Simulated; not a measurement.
# Pb2Ca4S8, r2SCAN: a self-consistent calculation at fixed positions

Program: an electronic-structure code (development build), plane waves with its own PAW datasets. The cell is a known structure type with other elements put in, at an estimated volume. It was generated, and needn't be a real material.

## Input

Lengths are in Å, energies in eV and positions fractional. Keys for the starting density, mixing and convergence are left out.

```yaml
crystal:
  lattice:
    - [6.649218, 0.0, 0.0]
    - [0.0, 11.134476, 0.0]
    - [0.0, 0.0, 3.847927]
  atoms:
    - { symbol: Pb, position: [0.0, 0.0, 0.0] }
    - { symbol: Pb, position: [0.5, 0.5, 0.0] }
    - { symbol: Ca, position: [0.073, 0.3175, 0.5] }
    - { symbol: Ca, position: [0.927, 0.6825, 0.5] }
    - { symbol: Ca, position: [0.573, 0.1825, 0.5] }
    - { symbol: Ca, position: [0.427, 0.8175, 0.5] }
    - { symbol: S, position: [0.2379, 0.0492, 0.5] }
    - { symbol: S, position: [0.7621, 0.9508, 0.5] }
    - { symbol: S, position: [0.7379, 0.4508, 0.5] }
    - { symbol: S, position: [0.2621, 0.5492, 0.5] }
    - { symbol: S, position: [0.3611, 0.3009, 0.0] }
    - { symbol: S, position: [0.6389, 0.6991, 0.0] }
    - { symbol: S, position: [0.8611, 0.1991, 0.0] }
    - { symbol: S, position: [0.1389, 0.8009, 0.0] }
kpoints:
  mp_grid: { grid: [3, 2, 5], shift: [0.0, 0.0, 0.5] }
magnetization:
  spin_polarized: false
scf:
  occupations: { method: gaussian, width: 0.0252 }
  lower_state_search: "off"
hamiltonian:
  pseudopotentials: { kind: paw }
  xc: r2scan
basis:
  ecutwfc: 500
```

## Result

- Free energy: -38392.3879 eV per cell, -2742.3134 eV per atom (its zero depends on the PAW datasets)
- Energy extrapolated to zero smearing: -38392.3879 eV per cell
- Valence electrons: 116
- k-points at the start of the run: 12
- Spin: not polarised

Electrons near each atom are the smooth valence density's integral over a sphere (radii in Å: Pb 1.40, Ca 1.40, S 1.32). The spheres may overlap, only waves up to 11 Å⁻¹ are summed, and the values aren't ionic charges.

| Atom | Electrons |
|---|---|
| Pb 1 | 12.26 |
| Pb 2 | 12.26 |
| Ca 3 | 8.57 |
| Ca 4 | 8.57 |
| Ca 5 | 8.57 |
| Ca 6 | 8.57 |
| S 7 | 5.50 |
| S 8 | 5.50 |
| S 9 | 5.50 |
| S 10 | 5.50 |
| S 11 | 5.56 |
| S 12 | 5.56 |
| S 13 | 5.56 |
| S 14 | 5.56 |

Long-wave Fourier components of the smooth valence density, as its integral over the cell times exp(-iG·r), in electrons:

| h k l | d, Å | Re | Im |
|---|---|---|---|
| 1 1 0 | 5.709 | 16.1 | 0.00 |
| 1 -1 0 | 5.709 | 16.1 | 0.00 |
| 0 2 0 | 5.567 | 1.26 | 0.00 |
| 1 2 0 | 4.269 | 7.57 | 0.00 |
| 1 -2 0 | 4.269 | -7.57 | 0.00 |
| 0 0 1 | 3.848 | -8.76 | 0.00 |
| 2 0 0 | 3.325 | 16.4 | 0.00 |
| 1 3 0 | 3.241 | 30.6 | 0.00 |
| 1 -3 0 | 3.241 | 30.6 | 0.00 |
| 1 1 1 | 3.191 | 26.2 | 0.00 |
| 1 1 -1 | 3.191 | 26.2 | 0.00 |
| 1 -1 1 | 3.191 | 26.2 | 0.00 |
| 1 -1 -1 | 3.191 | 26.2 | 0.00 |
| 2 1 0 | 3.186 | -6.44 | 0.00 |

This state isn't known to be the ground state.
